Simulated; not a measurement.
# Be2Os2, PBEsol +U with spin-orbit coupling: a self-consistent calculation at fixed positions

Program: an electronic-structure code (development build), plane waves with its own PAW datasets. The cell is a known structure type with other elements put in, at an estimated volume. It was generated, and needn't be a real material.

## Input

Lengths are in Å, energies in eV and positions fractional. Keys for the starting density, mixing and convergence are left out.

```yaml
crystal:
  lattice:
    - [2.96986, 0.0, 0.0]
    - [-1.48493, 2.571978, 0.0]
    - [0.0, 0.0, 4.818192]
  atoms:
    - { symbol: Be, position: [0.33333, 0.66667, 0.0] }
    - { symbol: Be, position: [0.66666, 0.33333, 0.5] }
    - { symbol: Os, position: [0.33333, 0.66667, 0.379] }
    - { symbol: Os, position: [0.66666, 0.33333, 0.879] }
kpoints:
  mp_grid: { grid: [7, 7, 4], shift: [0.0, 0.0, 0.5] }
magnetization:
  noncollinear: true
  spin_orbit: true
scf:
  occupations: { method: methfessel_paxton, width: 0.0739 }
hamiltonian:
  pseudopotentials: { kind: paw_fr }
  xc: pbesol
  hubbard:
    projectors: all-electron-ortho-atomic
    sites: [{ species: Os, l: d, u_eff: 5.61 }]
basis:
  ecutwfc: 420
```

## Result

- Free energy: -22717.8677 eV per cell, -5679.4669 eV per atom (its zero depends on the PAW datasets)
- Energy extrapolated to zero smearing: -22717.8670 eV per cell
- Valence electrons: 36
- k-points at the start of the run: 16
- Spin: spinor wavefunctions, with every site's spin moment under 0.01 μB

Electrons near each atom are the smooth valence density's integral over a sphere (radii in Å: Be 1.31, Os 1.40). The spheres may overlap, only waves up to 11 Å⁻¹ are summed, and the values aren't ionic charges.

| Atom | Electrons |
|---|---|
| Be 1 | 6.89 |
| Be 2 | 6.89 |
| Os 3 | 15.96 |
| Os 4 | 15.96 |

Eigenvalues of the Hubbard occupation matrices (spin and orbital together):

- Os 3 5d: 0.69 0.69 0.74 0.74 0.86 0.86 0.89 0.89 0.90 0.90
- Os 4 5d: 0.69 0.69 0.74 0.74 0.86 0.86 0.89 0.89 0.90 0.90

Long-wave Fourier components of the smooth valence density, as its integral over the cell times exp(-iG·r), in electrons:

| h k l | d, Å | Re | Im |
|---|---|---|---|
| 0 1 0 | 2.572 | -8.23 | 0.00 |
| 1 0 0 | 2.572 | -8.23 | 0.00 |
| 1 -1 0 | 2.572 | -8.23 | 0.00 |
| 0 0 2 | 2.409 | 1.58 | 14.1 |
| 0 1 1 | 2.269 | 7.71 | -7.51 |
| 0 1 -1 | 2.269 | -7.71 | -7.51 |
| 1 0 1 | 2.269 | -7.71 | 7.51 |
| 1 0 -1 | 2.269 | 7.71 | 7.51 |
| 1 -1 1 | 2.269 | 7.71 | -7.51 |
| 1 -1 -1 | 2.269 | -7.71 | -7.51 |
| 0 1 2 | 1.758 | -0.26 | -3.96 |
| 0 1 -2 | 1.758 | -0.26 | 3.96 |
| 1 0 2 | 1.758 | -0.26 | -3.96 |
| 1 0 -2 | 1.758 | -0.26 | 3.96 |

A later search on this cell and these settings reached a lower state, so the state above isn't the ground state.
